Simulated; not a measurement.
# Sn4Pd4Gd4, PBE: a self-consistent calculation at fixed positions

Program: an electronic-structure code (development build), plane waves with its own PAW datasets. The cell is strained, with displaced atoms. It was generated, and needn't be a real material.

## Input

Lengths are in Å, energies in eV and positions fractional. Keys for the starting density, mixing and convergence are left out.

```yaml
crystal:
  lattice:
    - [7.22867, 0.010546, -0.008843]
    - [0.006699, 4.586185, 0.043174]
    - [-0.009661, 0.074252, 7.914828]
  atoms:
    - { symbol: Sn, position: [0.297812, 0.250966, 0.41234] }
    - { symbol: Sn, position: [0.208278, 0.73505, 0.92025] }
    - { symbol: Sn, position: [0.798547, 0.255345, 0.098174] }
    - { symbol: Sn, position: [0.700296, 0.742753, 0.598495] }
    - { symbol: Pd, position: [0.202465, 0.250753, 0.090162] }
    - { symbol: Pd, position: [0.294471, 0.74907, 0.59081] }
    - { symbol: Pd, position: [0.701373, 0.243346, 0.401195] }
    - { symbol: Pd, position: [0.800276, 0.751475, 0.911771] }
    - { symbol: Gd, position: [0.007133, 0.252765, 0.697325] }
    - { symbol: Gd, position: [0.506061, 0.739291, 0.197016] }
    - { symbol: Gd, position: [0.49241, 0.240592, 0.804096] }
    - { symbol: Gd, position: [0.998602, 0.749829, 0.301214] }
kpoints:
  mp_grid: { grid: [3, 4, 3], shift: [0.0, 0.5, 0.5] }
magnetization:
  spin_polarized: false
scf:
  occupations: { method: fermi_dirac }
  lower_state_search: "off"
hamiltonian:
  pseudopotentials: { kind: paw }
  xc: pbe
basis:
  ecutwfc: 420
```

## Result

- Free energy: -89299.2682 eV per cell, -7441.6057 eV per atom (its zero depends on the PAW datasets)
- Energy extrapolated to zero smearing: -89297.5681 eV per cell
- Valence electrons: 200
- k-points at the start of the run: 18
- Spin: not polarised

Electrons near each atom are the smooth valence density's integral over a sphere (radii in Å: Sn 1.40, Pd 1.40, Gd 1.40). The spheres may overlap, only waves up to 11 Å⁻¹ are summed, and the values aren't ionic charges.

| Atom | Electrons |
|---|---|
| Sn 1 | 12.46 |
| Sn 2 | 12.48 |
| Sn 3 | 12.50 |
| Sn 4 | 12.43 |
| Pd 5 | 17.43 |
| Pd 6 | 17.39 |
| Pd 7 | 17.42 |
| Pd 8 | 17.39 |
| Gd 9 | 15.85 |
| Gd 10 | 15.87 |
| Gd 11 | 15.86 |
| Gd 12 | 15.86 |

Long-wave Fourier components of the smooth valence density, as its integral over the cell times exp(-iG·r), in electrons:

| h k l | d, Å | Re | Im |
|---|---|---|---|
| 0 0 1 | 7.914 | 1.30 | -1.49 |
| 1 0 0 | 7.229 | -0.07 | -1.14 |
| 1 0 -1 | 5.344 | 4.98 | 0.69 |
| 1 0 1 | 5.331 | 9.94 | -0.04 |
| 0 1 0 | 4.586 | -1.71 | -0.03 |
| 0 1 1 | 4.000 | -4.63 | 1.26 |
| 0 0 2 | 3.957 | -1.55 | -1.22 |
| 0 1 -1 | 3.936 | 2.67 | 0.11 |
| 1 1 0 | 3.877 | -2.01 | 1.02 |
| 1 -1 0 | 3.867 | 1.14 | 0.90 |
| 2 0 0 | 3.614 | -26.9 | -0.34 |
| 1 1 1 | 3.502 | -11.9 | -3.12 |
| 1 -1 -1 | 3.498 | 12.5 | -0.28 |
| 1 0 -2 | 3.474 | 13.6 | -2.60 |

This state isn't known to be the ground state.
